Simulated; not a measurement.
# C2H5F, a composed functional: a self-consistent calculation at fixed positions

Program: an electronic-structure code (development build), plane waves with its own PAW datasets. The system is an isolated atom, molecule or cluster in a periodic box.

## Input

Lengths are in Å, energies in eV and positions fractional. Keys for the starting density, mixing and convergence are left out.

```yaml
crystal:
  lattice:
    - [13.033199, 0.0, 0.0]
    - [0.0, 14.017385, 0.0]
    - [0.0, 0.0, 13.306076]
  atoms:
    - { symbol: C, position: [0.479177109, 0.536712409, 0.523541846] }
    - { symbol: C, position: [0.5024145, 0.456641824, 0.470137268] }
    - { symbol: H, position: [0.548980653, 0.574840475, 0.56462895] }
    - { symbol: F, position: [0.446943521, 0.60492273, 0.45817718] }
    - { symbol: H, position: [0.424911021, 0.522885682, 0.583802898] }
    - { symbol: H, position: [0.575088979, 0.46265966, 0.416197102] }
    - { symbol: H, position: [0.446637798, 0.424973436, 0.426641081] }
    - { symbol: H, position: [0.529886415, 0.39507727, 0.531860231] }
kpoints:
  mp_grid: { grid: [1, 1, 1], shift: [0.0, 0.0, 0.0] }
magnetization:
  spin_polarized: false
scf:
  occupations: { method: fermi_dirac }
  lower_state_search: "off"
hamiltonian:
  pseudopotentials: { kind: paw }
  xc: { exchange: { rpw86: 0.85, b88: 0.15 }, correlation: pbesol }
basis:
  ecutwfc: 420
```

## Result

- Free energy: -1406.3659 eV per cell, -175.7957 eV per atom (its zero depends on the PAW datasets)
- Energy extrapolated to zero smearing: -1406.3659 eV per cell
- Valence electrons: 20
- k-points at the start of the run: 1
- Spin: not polarised

Electrons near each atom are the smooth valence density's integral over a sphere (radii in Å: C 1.06, H 0.66, F 0.96). The spheres may overlap, only waves up to 11 Å⁻¹ are summed, and the values aren't ionic charges.

| Atom | Electrons |
|---|---|
| C 1 | 5.10 |
| C 2 | 4.72 |
| H 3 | 0.79 |
| F 4 | 6.85 |
| H 5 | 0.90 |
| H 6 | 0.77 |
| H 7 | 0.96 |
| H 8 | 0.72 |

Long-wave Fourier components of the smooth valence density, as its integral over the cell times exp(-iG·r), in electrons:

| h k l | d, Å | Re | Im |
|---|---|---|---|
| 0 1 0 | 14.017 | -17.4 | 3.49 |
| 0 0 1 | 13.306 | -18.8 | -1.88 |
| 1 0 0 | 13.033 | -18.8 | -2.58 |
| 0 1 1 | 9.650 | 16.7 | -1.85 |
| 0 1 -1 | 9.650 | 15.9 | -4.81 |
| 1 1 0 | 9.545 | 17.9 | -1.13 |
| 1 -1 0 | 9.545 | 14.8 | 5.31 |
| 1 0 1 | 9.311 | 17.3 | 4.20 |
| 1 0 -1 | 9.311 | 18.0 | 0.70 |
| 1 1 1 | 7.756 | -17.0 | -0.63 |
| 1 1 -1 | 7.756 | -16.7 | 2.81 |
| 1 -1 1 | 7.756 | -13.3 | -6.09 |
| 1 -1 -1 | 7.756 | -14.5 | -4.02 |
| 0 2 0 | 7.009 | 10.9 | -5.23 |

This state isn't known to be the ground state.
